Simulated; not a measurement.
# Cd2Cr4O8, a composed functional: a self-consistent calculation at fixed positions

Program: an electronic-structure code (development build), plane waves with its own PAW datasets. The cell is a known structure type with other elements put in, at an estimated volume. It was generated, and needn't be a real material.

## Input

Lengths are in Å, energies in eV and positions fractional. Keys for the starting density, mixing and convergence are left out.

```yaml
crystal:
  lattice:
    - [0.0, 4.298274, 4.298274]
    - [4.298274, 0.0, 4.298274]
    - [4.298274, 4.298274, 0.0]
  atoms:
    - { symbol: Cd, position: [0.125, 0.125, 0.125] }
    - { symbol: Cd, position: [0.875, 0.875, 0.875] }
    - { symbol: Cr, position: [0.5, 0.5, 0.5] }
    - { symbol: Cr, position: [0.0, 0.5, 0.5] }
    - { symbol: Cr, position: [0.5, 0.5, 0.0] }
    - { symbol: Cr, position: [0.5, 0.0, 0.5] }
    - { symbol: O, position: [0.2666, 0.2666, 0.2666] }
    - { symbol: O, position: [0.2998, 0.7334, 0.7334] }
    - { symbol: O, position: [0.2666, 0.2666, 0.7002] }
    - { symbol: O, position: [0.7334, 0.2998, 0.7334] }
    - { symbol: O, position: [0.7002, 0.2666, 0.2666] }
    - { symbol: O, position: [0.7334, 0.7334, 0.7334] }
    - { symbol: O, position: [0.2666, 0.7002, 0.2666] }
    - { symbol: O, position: [0.7334, 0.7334, 0.2998] }
kpoints:
  mp_grid: { grid: [4, 4, 4], shift: [0.0, 0.0, 0.0] }
magnetization:
  spin_polarized: false
scf:
  occupations: { method: gaussian, width: 0.0152 }
  lower_state_search: "off"
hamiltonian:
  pseudopotentials: { kind: paw }
  xc: { exchange: b88, correlation: lyp }
total_charge: -2
basis:
  ecutwfc: 420
```

## Result

- Free energy: -34606.6368 eV per cell, -2471.9026 eV per atom (its zero depends on the PAW datasets)
- Energy extrapolated to zero smearing: -34606.6349 eV per cell
- Valence electrons: 146
- k-points at the start of the run: 8
- Spin: not polarised

Electrons near each atom are the smooth valence density's integral over a sphere (radii in Å: Cd 1.40, Cr 1.40, O 0.95). The spheres may overlap, only waves up to 11 Å⁻¹ are summed, and the values aren't ionic charges.

| Atom | Electrons |
|---|---|
| Cd 1 | 19.13 |
| Cd 2 | 19.13 |
| Cr 3 | 14.14 |
| Cr 4 | 14.14 |
| Cr 5 | 14.14 |
| Cr 6 | 14.14 |
| O 7 | 5.79 |
| O 8 | 5.79 |
| O 9 | 5.79 |
| O 10 | 5.79 |
| O 11 | 5.79 |
| O 12 | 5.79 |
| O 13 | 5.79 |
| O 14 | 5.79 |

Long-wave Fourier components of the smooth valence density, as its integral over the cell times exp(-iG·r), in electrons:

| h k l | d, Å | Re | Im |
|---|---|---|---|
| 0 1 0 | 4.963 | -6.43 | 0.00 |
| 1 0 0 | 4.963 | -6.43 | 0.00 |
| 1 1 1 | 4.963 | 6.43 | 0.00 |
| 0 0 1 | 4.963 | -6.43 | 0.00 |
| 1 2 1 | 3.039 | -28.7 | 0.00 |
| 1 -1 0 | 3.039 | 28.7 | 0.00 |
| 2 1 1 | 3.039 | -28.7 | 0.00 |
| 0 1 -1 | 3.039 | 28.7 | 0.00 |
| 1 0 -1 | 3.039 | 28.7 | 0.00 |
| 1 1 2 | 3.039 | -28.7 | 0.00 |
| 0 2 1 | 2.592 | -32.3 | 0.00 |
| 2 0 1 | 2.592 | -32.3 | 0.00 |
| 1 2 0 | 2.592 | -32.3 | 0.00 |
| 2 1 0 | 2.592 | -32.3 | 0.00 |

This state isn't known to be the ground state.
